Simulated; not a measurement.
# Na2, a composed functional: a self-consistent calculation at fixed positions

Program: an electronic-structure code (development build), plane waves with its own PAW datasets. The cell is a crystal's, with a point defect. It was generated, and needn't be a real material.

## Input

Lengths are in Å, energies in eV and positions fractional. Keys for the starting density, mixing and convergence are left out.

```yaml
crystal:
  lattice:
    - [-0.014625, 3.750959, 3.788696]
    - [3.72358, 0.01208, 3.761991]
    - [3.777517, 3.77819, -0.041856]
  atoms:
    - { symbol: Na, position: [0.285735, 0.214394, 0.276204] }
    - { symbol: Na, position: [0.812523, 0.770031, 0.708224] }
kpoints:
  mp_grid: { grid: [4, 4, 4], shift: [0.5, 0.5, 0.0] }
magnetization:
  spin_polarized: false
scf:
  occupations: { method: fermi_dirac }
  lower_state_search: "off"
hamiltonian:
  pseudopotentials: { kind: paw }
  xc: { exchange: { b88: 0.58, rpw86: 0.42 }, correlation: pbesol }
basis:
  ecutwfc: 420
```

## Result

- Free energy: -2985.8540 eV per cell, -1492.9270 eV per atom (its zero depends on the PAW datasets)
- Energy extrapolated to zero smearing: -2985.8354 eV per cell
- Valence electrons: 18
- k-points at the start of the run: 32
- Spin: not polarised

Electrons near each atom are the smooth valence density's integral over a sphere (radii in Å: Na 1.40). The spheres may overlap, only waves up to 11 Å⁻¹ are summed, and the values aren't ionic charges.

| Atom | Electrons |
|---|---|
| Na 1 | 8.18 |
| Na 2 | 8.18 |

Long-wave Fourier components of the smooth valence density, as its integral over the cell times exp(-iG·r), in electrons:

| h k l | d, Å | Re | Im |
|---|---|---|---|
| 0 0 1 | 4.401 | -3.19 | -0.16 |
| 1 0 0 | 4.359 | 1.20 | -0.38 |
| 1 1 1 | 4.337 | -0.66 | 0.14 |
| 0 1 0 | 4.318 | 2.61 | 0.13 |
| 1 1 0 | 3.796 | -13.4 | 3.55 |
| 1 0 1 | 3.758 | -13.7 | 3.64 |
| 0 1 1 | 3.757 | -14.2 | -1.39 |
| 1 0 -1 | 2.695 | 11.4 | -4.25 |
| 0 1 -1 | 2.676 | 11.7 | 0.00 |
| 1 1 2 | 2.671 | 12.3 | -2.01 |
| 2 1 1 | 2.666 | 10.9 | -6.23 |
| 1 2 1 | 2.646 | 12.1 | -1.98 |
| 1 -1 0 | 2.643 | 11.8 | -4.39 |
| 1 1 -1 | 2.301 | 5.08 | -1.62 |

This state isn't known to be the ground state.
